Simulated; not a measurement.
# PbGeSe4Li2, a composed functional: a self-consistent calculation at fixed positions

Program: an electronic-structure code (development build), plane waves with its own PAW datasets. The cell is a known structure type with other elements put in, then strained and with its atoms displaced. It was generated, and needn't be a real material.

## Input

Lengths are in Å, energies in eV and positions fractional. Keys for the starting density, mixing and convergence are left out.

```yaml
crystal:
  lattice:
    - [-3.426201, 3.398248, 3.922588]
    - [3.305138, -3.312017, 3.748361]
    - [3.332372, 3.218188, -3.850112]
  atoms:
    - { symbol: Pb, position: [0.003253, 0.016968, 0.017946] }
    - { symbol: Ge, position: [0.494028, 0.506044, 0.995724] }
    - { symbol: Se, position: [0.464892, 0.465438, 0.609586] }
    - { symbol: Se, position: [0.543021, 0.139282, 0.012314] }
    - { symbol: Se, position: [0.860161, 0.865719, 0.387967] }
    - { symbol: Se, position: [0.1158, 0.497863, 0.958247] }
    - { symbol: Li, position: [0.776678, 0.271295, 0.526554] }
    - { symbol: Li, position: [0.273802, 0.767219, 0.518629] }
kpoints:
  mp_grid: { grid: [2, 2, 2], shift: [0, 0, 0] }
magnetization:
  spin_polarized: false
scf:
  occupations: { method: gaussian, width: 0.1489 }
hamiltonian:
  pseudopotentials: { kind: paw }
  xc: { exchange: pbesol, correlation: pbesol, exx: { coeff: 0.305 } }
basis:
  ecutwfc: 420
```

## Result

The hybrid ran on the mesh above. Its free energy and density were then corrected to a 4×4×4 mesh, by adding the change that a PBEsol run showed between the two meshes.

- Free energy: -38255.1322 eV per cell, -4781.8915 eV per atom (its zero depends on the PAW datasets)
- Valence electrons: 98
- k-points at the start of the run: 8
- Spin: not polarised

Electrons near each atom are the smooth valence density's integral over a sphere (radii in Å: Pb 1.40, Ge 1.40, Se 1.40, Li 1.40). The spheres may overlap, only waves up to 11 Å⁻¹ are summed, and the values aren't ionic charges.

| Atom | Electrons |
|---|---|
| Pb 1 | 11.84 |
| Ge 2 | 13.62 |
| Se 3 | 15.30 |
| Se 4 | 15.17 |
| Se 5 | 15.23 |
| Se 6 | 15.26 |
| Li 7 | 3.24 |
| Li 8 | 2.84 |

Long-wave Fourier components of the smooth valence density, as its integral over the cell times exp(-iG·r), in electrons:

| h k l | d, Å | Re | Im |
|---|---|---|---|
| 1 0 -1 | 5.094 | -12.2 | 0.44 |
| 1 0 0 | 5.062 | -8.69 | 1.48 |
| 0 1 -1 | 4.955 | -10.0 | 3.28 |
| 0 1 0 | 4.942 | -10.5 | -4.11 |
| 1 -1 0 | 4.750 | 23.3 | 3.90 |
| 0 0 1 | 4.620 | 23.0 | 2.10 |
| 1 1 -1 | 3.833 | -9.23 | -0.46 |
| 1 -1 -1 | 3.317 | -11.4 | 4.74 |
| 1 -1 1 | 3.307 | -15.9 | -0.88 |
| 2 0 -1 | 3.039 | 19.0 | -35.1 |
| 1 1 -2 | 2.959 | 18.8 | 33.4 |
| 1 1 0 | 2.941 | 15.8 | 30.2 |
| 0 2 -1 | 2.930 | 19.1 | -34.0 |
| 2 -1 -1 | 2.829 | 5.10 | 21.3 |

This state isn't known to be the ground state.
